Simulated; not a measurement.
# Mo2Li4, PBEsol with spin-orbit coupling: a self-consistent calculation at fixed positions

Program: an electronic-structure code (development build), plane waves with its own PAW datasets. The cell is a known structure type with other elements put in, at an estimated volume. It was generated, and needn't be a real material.

## Input

Lengths are in Å, energies in eV and positions fractional. Keys for the starting density, mixing and convergence are left out.

```yaml
crystal:
  lattice:
    - [1.388557, 2.40505, 0.0]
    - [-1.388557, 2.40505, 0.0]
    - [0.0, 0.0, 11.030149]
  atoms:
    - { symbol: Mo, position: [0.33333, 0.33334, 0.25], spin: 2, spin_axis: [0.0, 0.0, 1.0] }
    - { symbol: Mo, position: [0.66666, 0.66667, 0.75], spin: 2, spin_axis: [0.0, 0.0, 1.0] }
    - { symbol: Li, position: [0.33333, 0.33334, 0.621] }
    - { symbol: Li, position: [0.66666, 0.66667, 0.121] }
    - { symbol: Li, position: [0.33333, 0.33334, 0.879] }
    - { symbol: Li, position: [0.66667, 0.66667, 0.379] }
kpoints:
  mp_grid: { grid: [7, 7, 2], shift: [0.0, 0.0, 0.5] }
magnetization:
  noncollinear: true
  spin_orbit: true
scf:
  occupations: { method: cold, width: 0.0413 }
hamiltonian:
  pseudopotentials: { kind: paw_fr }
  xc: pbesol
basis:
  ecutwfc: 420
```

## Result

- Free energy: -10599.0589 eV per cell, -1766.5098 eV per atom (its zero depends on the PAW datasets)
- Energy extrapolated to zero smearing: -10599.0595 eV per cell
- Valence electrons: 40
- k-points at the start of the run: 8
- Spin: spinor wavefunctions
- Total spin moment of the cell: about (0.0, 0.0, 0.1) μB

Electrons near each atom are the smooth valence density's integral over a sphere (radii in Å: Mo 1.40, Li 1.40). The spheres may overlap, only waves up to 11 Å⁻¹ are summed, and the values aren't ionic charges. The spin moments are the program's own, under a smooth weight round each atom that overlaps its neighbours', so an atom can show some of a neighbour's spin and they needn't add up to the total.

| Atom | Electrons | Spin moment (x, y, z), μB |
|---|---|---|
| Mo 1 | 13.24 | 0.00, 0.00, 0.03 |
| Mo 2 | 13.24 | 0.00, 0.00, 0.03 |
| Li 3 | 4.18 | 0.00, 0.00, 0.01 |
| Li 4 | 4.18 | 0.00, 0.00, 0.01 |
| Li 5 | 4.18 | 0.00, 0.00, 0.01 |
| Li 6 | 4.18 | 0.00, 0.00, 0.01 |

Long-wave Fourier components of the smooth valence density, as its integral over the cell times exp(-iG·r), in electrons:

| h k l | d, Å | Re | Im |
|---|---|---|---|
| 0 0 2 | 5.515 | -22.9 | 0.00 |
| 0 0 4 | 2.757 | 6.90 | 0.00 |
| 0 1 0 | 2.405 | -9.09 | 0.00 |
| 1 0 0 | 2.405 | -9.09 | 0.00 |
| 1 1 0 | 2.405 | -9.09 | 0.00 |
| 1 1 1 | 2.350 | 5.96 | 0.00 |
| 1 1 -1 | 2.350 | -5.96 | 0.00 |
| 0 1 1 | 2.350 | -5.96 | 0.00 |
| 0 1 -1 | 2.350 | 5.96 | 0.00 |
| 1 0 1 | 2.350 | -5.96 | 0.00 |
| 1 0 -1 | 2.350 | 5.96 | 0.00 |
| 0 1 2 | 2.204 | 5.04 | 0.00 |
| 0 1 -2 | 2.204 | 5.04 | 0.00 |
| 1 0 2 | 2.204 | 5.04 | 0.00 |

This state isn't known to be the ground state.
